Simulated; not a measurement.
# Cd2Cl2O2H2, a composed functional: a self-consistent calculation at fixed positions

Program: an electronic-structure code (development build), plane waves with its own PAW datasets. The cell is strained, with displaced atoms. It was generated, and needn't be a real material.

## Input

Lengths are in Å, energies in eV and positions fractional. Keys for the starting density, mixing and convergence are left out.

```yaml
crystal:
  lattice:
    - [1.831848, 3.23028, 0.020619]
    - [-1.826693, 3.227303, -0.012607]
    - [0.093233, 0.012981, 10.240355]
  atoms:
    - { symbol: Cd, position: [0.337483, 0.332613, 0.993096] }
    - { symbol: Cd, position: [0.660048, 0.655047, 0.506293] }
    - { symbol: Cl, position: [0.3391, 0.357625, 0.340553] }
    - { symbol: Cl, position: [0.655755, 0.673583, 0.836982] }
    - { symbol: O, position: [0.007758, 0.001941, 0.100457] }
    - { symbol: O, position: [0.002385, 0.999183, 0.600565] }
    - { symbol: H, position: [0.996888, 0.999093, 0.997325] }
    - { symbol: H, position: [0.005709, 0.005451, 0.506711] }
kpoints:
  mp_grid: { grid: [4, 4, 1], shift: [0, 0, 0] }
magnetization:
  spin_polarized: false
scf:
  occupations: { method: fermi_dirac }
hamiltonian:
  pseudopotentials: { kind: paw }
  xc:
    exchange: pbe
    correlation: pbe
    exx: [{ coeff: 0.29, omega: 0.466 }, { coeff: 0.041 }]
basis:
  ecutwfc: 420
```

## Result

The hybrid ran on the mesh above. Its free energy and density were then corrected to a 6×6×2 mesh, by adding the change that a PBE run showed between the two meshes.

- Free energy: -19844.4760 eV per cell, -2480.5595 eV per atom (its zero depends on the PAW datasets)
- Valence electrons: 68
- k-points at the start of the run: 10
- Spin: not polarised

Electrons near each atom are the smooth valence density's integral over a sphere (radii in Å: Cd 1.40, Cl 1.28, O 0.95, H 0.66). The spheres may overlap, only waves up to 11 Å⁻¹ are summed, and the values aren't ionic charges.

| Atom | Electrons |
|---|---|
| Cd 1 | 18.61 |
| Cd 2 | 18.62 |
| Cl 3 | 6.21 |
| Cl 4 | 6.23 |
| O 5 | 5.68 |
| O 6 | 5.81 |
| H 7 | 0.93 |
| H 8 | 1.14 |

Long-wave Fourier components of the smooth valence density, as its integral over the cell times exp(-iG·r), in electrons:

| h k l | d, Å | Re | Im |
|---|---|---|---|
| 0 0 1 | 10.239 | -0.13 | 1.69 |
| 0 0 2 | 5.120 | 33.8 | -0.48 |
| 0 0 3 | 3.413 | -0.02 | 3.43 |
| 1 1 0 | 3.229 | -4.93 | -0.68 |
| 1 0 0 | 3.185 | -8.45 | -0.49 |
| 0 1 0 | 3.181 | -8.42 | -0.20 |
| 1 1 1 | 3.082 | 4.01 | 19.9 |
| 1 1 -1 | 3.077 | -6.85 | 21.7 |
| 1 0 1 | 3.056 | -4.97 | -20.6 |
| 0 1 -1 | 3.050 | 6.25 | -19.8 |
| 1 0 -1 | 3.027 | 5.18 | -19.2 |
| 0 1 1 | 3.025 | -3.71 | -19.8 |
| 1 1 2 | 2.734 | -8.83 | -11.0 |
| 1 1 -2 | 2.728 | -4.02 | 9.81 |

This state isn't known to be the ground state.
